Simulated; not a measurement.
# BaNiDy2Se5, PBE +U: a self-consistent calculation at fixed positions

Program: an electronic-structure code (development build), plane waves with its own PAW datasets. The cell is a known structure type with other elements put in, at an estimated volume. It was generated, and needn't be a real material.

## Input

Lengths are in Å, energies in eV and positions fractional. Keys for the starting density, mixing and convergence are left out.

```yaml
crystal:
  lattice:
    - [0.0, 6.85849265, 0.0]
    - [4.47933094, 0.0, 0.0]
    - [2.23966547, 3.42924683, -6.73858529]
  atoms:
    - { symbol: Ba, position: [0.0, 0.0, 0.0] }
    - { symbol: Ni, position: [0.5, 0.5, 0.0], spin: 2.0 }
    - { symbol: Dy, position: [0.7029, 0.2029, 0.5942], spin: 5.0 }
    - { symbol: Dy, position: [0.2971, 0.7971, 0.4058], spin: 5.0 }
    - { symbol: Se, position: [0.112, 0.352, 0.296] }
    - { symbol: Se, position: [0.592, 0.352, 0.296] }
    - { symbol: Se, position: [0.888, 0.648, 0.704] }
    - { symbol: Se, position: [0.408, 0.648, 0.704] }
    - { symbol: Se, position: [0.5, 0.0, 0.0] }
kpoints:
  mp_grid: { grid: [3, 4, 3], shift: [0.0, 0.5, 0.0] }
magnetization:
  spin_polarized: true
scf:
  occupations: { method: cold, width: 0.0327 }
hamiltonian:
  pseudopotentials: { kind: paw }
  xc: pbe
  hubbard:
    projectors: atomic
    sites:
      - { species: Dy, l: f, u_eff: 5.65 }
      - { species: Ni, l: d, u_eff: 3.67 }
basis:
  ecutwfc: 420
```

## Result

- Free energy: -60354.8858 eV per cell, -6706.0984 eV per atom (its zero depends on the PAW datasets)
- Energy extrapolated to zero smearing: -60354.8858 eV per cell
- Valence electrons: 148
- k-points at the start of the run: 18 (the crystal's symmetry wasn't imposed)
- Spin: collinear
- Total spin moment of the cell: about 11.0 μB

Electrons near each atom are the smooth valence density's integral over a sphere (radii in Å: Ba 1.40, Ni 1.38, Dy 1.40, Se 1.40). The spheres may overlap, only waves up to 11 Å⁻¹ are summed, and the values aren't ionic charges. The spin moments are the program's own, from other spheres that don't overlap.

| Atom | Electrons | Spin moment, μB |
|---|---|---|
| Ba 1 | 7.30 | 0.00 |
| Ni 2 | 17.81 | 0.76 |
| Dy 3 | 17.84 | 5.00 |
| Dy 4 | 17.84 | 5.00 |
| Se 5 | 15.22 | 0.02 |
| Se 6 | 15.22 | 0.02 |
| Se 7 | 15.22 | 0.02 |
| Se 8 | 15.22 | 0.02 |
| Se 9 | 15.46 | -0.01 |

Long-wave Fourier components of the smooth valence density, as its integral over the cell times exp(-iG·r), in electrons:

| h k l | d, Å | Re | Im |
|---|---|---|---|
| 0 0 1 | 6.739 | -6.94 | 0.00 |
| 1 0 1 | 6.112 | -36.1 | 0.00 |
| 1 0 0 | 6.112 | -36.1 | 0.00 |
| 0 1 0 | 4.251 | -19.2 | 0.00 |
| 0 1 1 | 4.251 | -19.2 | 0.00 |
| 1 0 2 | 3.758 | 2.73 | 0.00 |
| 1 0 -1 | 3.758 | 2.73 | 0.00 |
| 1 1 1 | 3.750 | -18.5 | 0.00 |
| 1 -1 0 | 3.750 | -18.5 | 0.00 |
| 2 0 1 | 3.429 | 10.5 | 0.00 |
| 0 0 2 | 3.369 | 1.01 | 0.00 |
| 1 1 2 | 3.277 | 27.7 | 0.00 |
| 1 -1 1 | 3.277 | 27.7 | 0.00 |
| 1 1 0 | 3.277 | 27.7 | 0.00 |

This state isn't known to be the ground state. An open f shell has many self-consistent states, and a run often ends in a higher one.
